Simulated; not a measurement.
# Mn2Sb2S4Br2, r2SCAN +U: a self-consistent calculation at fixed positions

Program: an electronic-structure code (development build), plane waves with its own PAW datasets. The cell is strained, with displaced atoms. It was generated, and needn't be a real material.

## Input

Lengths are in Å, energies in eV and positions fractional. Keys for the starting density, mixing and convergence are left out.

```yaml
crystal:
  lattice:
    - [0.052649, 3.768002, 0.031117]
    - [6.243319, -1.797396, 0.1144]
    - [-0.031049, -0.075153, -9.45049]
  atoms:
    - { symbol: Mn, position: [0.998413, 0.986521, 0.491759] }
    - { symbol: Sb, position: [0.311578, 0.587984, 0.824344] }
    - { symbol: Sb, position: [0.793126, 0.438217, 0.186251] }
    - { symbol: S, position: [0.927591, 0.850586, 0.760649] }
    - { symbol: S, position: [0.120784, 0.13575, 0.230176] }
    - { symbol: Br, position: [0.312583, 0.739921, 0.441691] }
    - { symbol: Br, position: [0.633832, 0.280745, 0.5587] }
    - { symbol: S, position: [0.388576, 0.724882, 0.048181] }
    - { symbol: S, position: [0.686946, 0.331312, 0.940331] }
    - { symbol: Mn, position: [0.003063, 0.961078, 0.988406] }
kpoints:
  mp_grid: { grid: [5, 3, 2], shift: [0.0, 0.0, 0.0] }
magnetization:
  spin_polarized: false
scf:
  occupations: { method: fermi_dirac }
  lower_state_search: "off"
hamiltonian:
  pseudopotentials: { kind: paw }
  xc: r2scan
  hubbard:
    projectors: all-electron-ortho-atomic
    sites: [{ species: Mn, l: d, u_eff: 6.72 }]
basis:
  ecutwfc: 500
```

## Result

- Free energy: -30008.2933 eV per cell, -3000.8293 eV per atom (its zero depends on the PAW datasets)
- Energy extrapolated to zero smearing: -30008.2266 eV per cell
- Valence electrons: 98
- k-points at the start of the run: 16
- Spin: not polarised

Electrons near each atom are the smooth valence density's integral over a sphere (radii in Å: Mn 1.40, Sb 1.40, S 1.32, Br 1.40). The spheres may overlap, only waves up to 11 Å⁻¹ are summed, and the values aren't ionic charges.

| Atom | Electrons |
|---|---|
| Mn 1 | 14.10 |
| Sb 2 | 13.12 |
| Sb 3 | 12.92 |
| S 4 | 5.42 |
| S 5 | 5.25 |
| Br 6 | 6.22 |
| Br 7 | 6.09 |
| S 8 | 5.57 |
| S 9 | 5.39 |
| Mn 10 | 14.39 |

Eigenvalues of the Hubbard occupation matrices (for one spin):

- Mn 1 3d: 0.04 0.08 0.66 0.99 0.99
- Mn 10 3d: 0.05 0.10 0.86 0.97 0.98

Long-wave Fourier components of the smooth valence density, as its integral over the cell times exp(-iG·r), in electrons:

| h k l | d, Å | Re | Im |
|---|---|---|---|
| 0 0 1 | 9.447 | 11.2 | 0.36 |
| 0 1 0 | 6.267 | 5.37 | 7.22 |
| 0 1 -1 | 5.280 | 0.43 | 3.35 |
| 0 1 1 | 5.167 | -20.6 | 3.73 |
| 0 0 2 | 4.723 | 15.7 | 4.12 |
| 0 1 -2 | 3.816 | 37.8 | 1.96 |
| 0 1 2 | 3.730 | 17.8 | 5.56 |
| 1 0 0 | 3.635 | 19.4 | -0.31 |
| 1 -1 0 | 3.580 | 11.4 | -4.31 |
| 1 0 -1 | 3.418 | -9.23 | 5.40 |
| 1 0 1 | 3.368 | 9.29 | -4.40 |
| 1 -1 -1 | 3.357 | 9.22 | -3.38 |
| 1 -1 1 | 3.339 | -11.3 | 4.58 |
| 0 0 3 | 3.149 | -18.9 | 2.61 |

This state isn't known to be the ground state.
